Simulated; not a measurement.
# B3SrHf, PBE: a self-consistent calculation at fixed positions

Program: an electronic-structure code (development build), plane waves with its own PAW datasets. The cell is a known structure type with other elements put in, at an estimated volume. It was generated, and needn't be a real material.

## Input

Lengths are in Å, energies in eV and positions fractional. Keys for the starting density, mixing and convergence are left out.

```yaml
crystal:
  lattice:
    - [4.110735, 0.0, 0.0]
    - [0.0, 4.110735, 0.0]
    - [0.0, 0.0, 4.110735]
  atoms:
    - { symbol: B, position: [0.5, 0.0, 0.0] }
    - { symbol: B, position: [0.0, 0.5, 0.0] }
    - { symbol: B, position: [0.0, 0.0, 0.5] }
    - { symbol: Sr, position: [0.5, 0.5, 0.5] }
    - { symbol: Hf, position: [0.0, 0.0, 0.0] }
kpoints:
  mp_grid: { grid: [5, 5, 5], shift: [0.5, 0.5, 0.5] }
magnetization:
  spin_polarized: false
scf:
  occupations: { method: fermi_dirac }
  lower_state_search: "off"
hamiltonian:
  pseudopotentials: { kind: paw }
  xc: pbe
basis:
  ecutwfc: 420
```

## Result

- Free energy: -19727.0480 eV per cell, -3945.4096 eV per atom (its zero depends on the PAW datasets)
- Energy extrapolated to zero smearing: -19726.9968 eV per cell
- Valence electrons: 45
- k-points at the start of the run: 10
- Spin: not polarised

Electrons near each atom are the smooth valence density's integral over a sphere (radii in Å: B 1.15, Sr 1.40, Hf 1.40). The spheres may overlap, only waves up to 11 Å⁻¹ are summed, and the values aren't ionic charges.

| Atom | Electrons |
|---|---|
| B 1 | 2.86 |
| B 2 | 2.86 |
| B 3 | 2.86 |
| Sr 4 | 8.22 |
| Hf 5 | 25.46 |

Long-wave Fourier components of the smooth valence density, as its integral over the cell times exp(-iG·r), in electrons:

| h k l | d, Å | Re | Im |
|---|---|---|---|
| 0 0 1 | 4.111 | 16.4 | 0.00 |
| 0 1 0 | 4.111 | 16.4 | 0.00 |
| 1 0 0 | 4.111 | 16.4 | 0.00 |
| 0 1 1 | 2.907 | 20.4 | 0.00 |
| 0 1 -1 | 2.907 | 20.4 | 0.00 |
| 1 0 1 | 2.907 | 20.4 | 0.00 |
| 1 0 -1 | 2.907 | 20.4 | 0.00 |
| 1 1 0 | 2.907 | 20.4 | 0.00 |
| 1 -1 0 | 2.907 | 20.4 | 0.00 |
| 1 1 1 | 2.373 | 8.78 | 0.00 |
| 1 1 -1 | 2.373 | 8.78 | 0.00 |
| 1 -1 1 | 2.373 | 8.78 | 0.00 |
| 1 -1 -1 | 2.373 | 8.78 | 0.00 |
| 0 0 2 | 2.055 | 16.6 | 0.00 |

This state isn't known to be the ground state.
